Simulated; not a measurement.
# Fe2O7Ge2, PBE with spin-orbit coupling: a self-consistent calculation at fixed positions

Program: an electronic-structure code (development build), plane waves with its own PAW datasets. The cell is a known structure type with other elements put in, at an estimated volume, with no exact symmetry. It was generated, and needn't be a real material.

## Input

Lengths are in Å, energies in eV and positions fractional. Keys for the starting density, mixing and convergence are left out.

```yaml
crystal:
  lattice:
    - [5.580731, 0.0, 0.0]
    - [-1.26887, 5.162039, 0.0]
    - [-0.657711, -0.871229, 4.406653]
  atoms:
    - { symbol: Fe, position: [0.7001, 0.396, 0.4542] }
    - { symbol: O, position: [0.084, 0.45, 0.696] }
    - { symbol: O, position: [0.925, 0.703, 0.251] }
    - { symbol: O, position: [0.368, 0.449, 0.185] }
    - { symbol: O, position: [0.629, 0.694, 0.757] }
    - { symbol: O, position: [0.624, 0.004, 0.247] }
    - { symbol: O, position: [0.036, 0.028, 0.956] }
    - { symbol: Ge, position: [0.7847, 0.8632, 0.061] }
    - { symbol: Fe, position: [0.2998, 0.7553, 0.4886] }
    - { symbol: O, position: [0.344, 0.127, 0.703] }
    - { symbol: Ge, position: [0.206, 0.2874, 0.8798] }
kpoints:
  mp_grid: { grid: [4, 4, 4], shift: [0.5, 0.0, 0.5] }
magnetization:
  noncollinear: true
  spin_orbit: true
scf:
  occupations: { method: fermi_dirac, width: 0.1274 }
hamiltonian:
  pseudopotentials: { kind: paw_fr }
  xc: pbe
basis:
  ecutwfc: 420
```

## Result

- Free energy: -21507.7808 eV per cell, -1955.2528 eV per atom (its zero depends on the PAW datasets)
- Energy extrapolated to zero smearing: -21507.4481 eV per cell
- Valence electrons: 102
- k-points at the start of the run: 32
- Spin: spinor wavefunctions, with every site's spin moment under 0.01 μB

Electrons near each atom are the smooth valence density's integral over a sphere (radii in Å: Fe 1.40, O 0.95, Ge 1.40). The spheres may overlap, only waves up to 11 Å⁻¹ are summed, and the values aren't ionic charges.

| Atom | Electrons |
|---|---|
| Fe 1 | 15.20 |
| O 2 | 5.96 |
| O 3 | 5.87 |
| O 4 | 5.91 |
| O 5 | 5.92 |
| O 6 | 5.87 |
| O 7 | 6.11 |
| Ge 8 | 17.88 |
| Fe 9 | 15.25 |
| O 10 | 5.96 |
| Ge 11 | 18.73 |

Long-wave Fourier components of the smooth valence density, as its integral over the cell times exp(-iG·r), in electrons:

| h k l | d, Å | Re | Im |
|---|---|---|---|
| 1 0 0 | 5.322 | -2.20 | -2.18 |
| 0 1 0 | 5.064 | -4.66 | 4.82 |
| 0 0 1 | 4.407 | -3.07 | 0.17 |
| 1 -1 0 | 4.283 | 11.9 | 3.48 |
| 1 0 -1 | 3.761 | -4.57 | -1.74 |
| 0 1 -1 | 3.698 | 4.80 | -2.77 |
| 1 1 0 | 3.260 | -6.76 | 2.05 |
| 1 0 1 | 3.118 | 30.3 | 5.79 |
| 1 -1 1 | 3.090 | 31.1 | 22.6 |
| 1 -1 -1 | 3.053 | 39.5 | 8.96 |
| 0 1 1 | 3.045 | 26.8 | -6.43 |
| 1 1 -1 | 2.987 | -39.8 | 28.8 |
| 2 -1 0 | 2.666 | 17.5 | 5.36 |
| 2 0 0 | 2.661 | -26.6 | -3.35 |

A later search on this cell and these settings reached a state 331 meV per atom lower, so the state above isn't the ground state.
